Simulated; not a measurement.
# Rh, a composed functional: a self-consistent calculation at fixed positions

Program: an electronic-structure code (development build), plane waves with its own PAW datasets. The system is an isolated atom, molecule or cluster in a periodic box.

## Input

Lengths are in Å, energies in eV and positions fractional. Keys for the starting density, mixing and convergence are left out.

```yaml
crystal:
  lattice:
    - [9.45864, 0.0, 0.0]
    - [0.0, 9.45864, 0.0]
    - [0.0, 0.0, 9.45864]
  atoms:
    - { symbol: Rh, position: [0.5, 0.5, 0.5], spin: 3.0 }
kpoints:
  mp_grid: { grid: [1, 1, 1], shift: [0, 0, 0] }
magnetization:
  spin_polarized: true
scf:
  occupations: { method: gaussian, width: 0.0289 }
hamiltonian:
  pseudopotentials: { kind: paw }
  xc:
    exchange: pbe
    correlation: pbe
    exx: { coeff: 0.111, omega: 0.18 }
basis:
  ecutwfc: 420
```

## Result

- Free energy: -6398.5626 eV per cell, -6398.5626 eV per atom (its zero depends on the PAW datasets)
- Valence electrons: 17
- Spin: collinear
- Total spin moment of the cell: about 3.0 μB

Electrons near each atom are the smooth valence density's integral over a sphere (radii in Å: Rh 1.40). The spheres may overlap, only waves up to 11 Å⁻¹ are summed, and the values aren't ionic charges. The spin moments are the program's own, from other spheres that don't overlap.

| Atom | Electrons | Spin moment, μB |
|---|---|---|
| Rh 1 | 15.58 | 2.99 |

Long-wave Fourier components of the smooth valence density, as its integral over the cell times exp(-iG·r), in electrons:

| h k l | d, Å | Re | Im |
|---|---|---|---|
| 0 0 1 | 9.459 | -16.1 | 0.00 |
| 0 1 0 | 9.459 | -16.1 | 0.00 |
| 1 0 0 | 9.459 | -16.1 | 0.00 |
| 0 1 1 | 6.688 | 15.3 | 0.00 |
| 0 1 -1 | 6.688 | 15.3 | 0.00 |
| 1 0 1 | 6.688 | 15.3 | 0.00 |
| 1 0 -1 | 6.688 | 15.3 | 0.00 |
| 1 1 0 | 6.688 | 15.3 | 0.00 |
| 1 -1 0 | 6.688 | 15.2 | 0.00 |
| 1 1 1 | 5.461 | -14.5 | 0.00 |
| 1 1 -1 | 5.461 | -14.5 | 0.00 |
| 1 -1 1 | 5.461 | -14.5 | 0.00 |
| 1 -1 -1 | 5.461 | -14.5 | 0.00 |
| 0 0 2 | 4.729 | 13.8 | 0.00 |

This state isn't known to be the ground state.
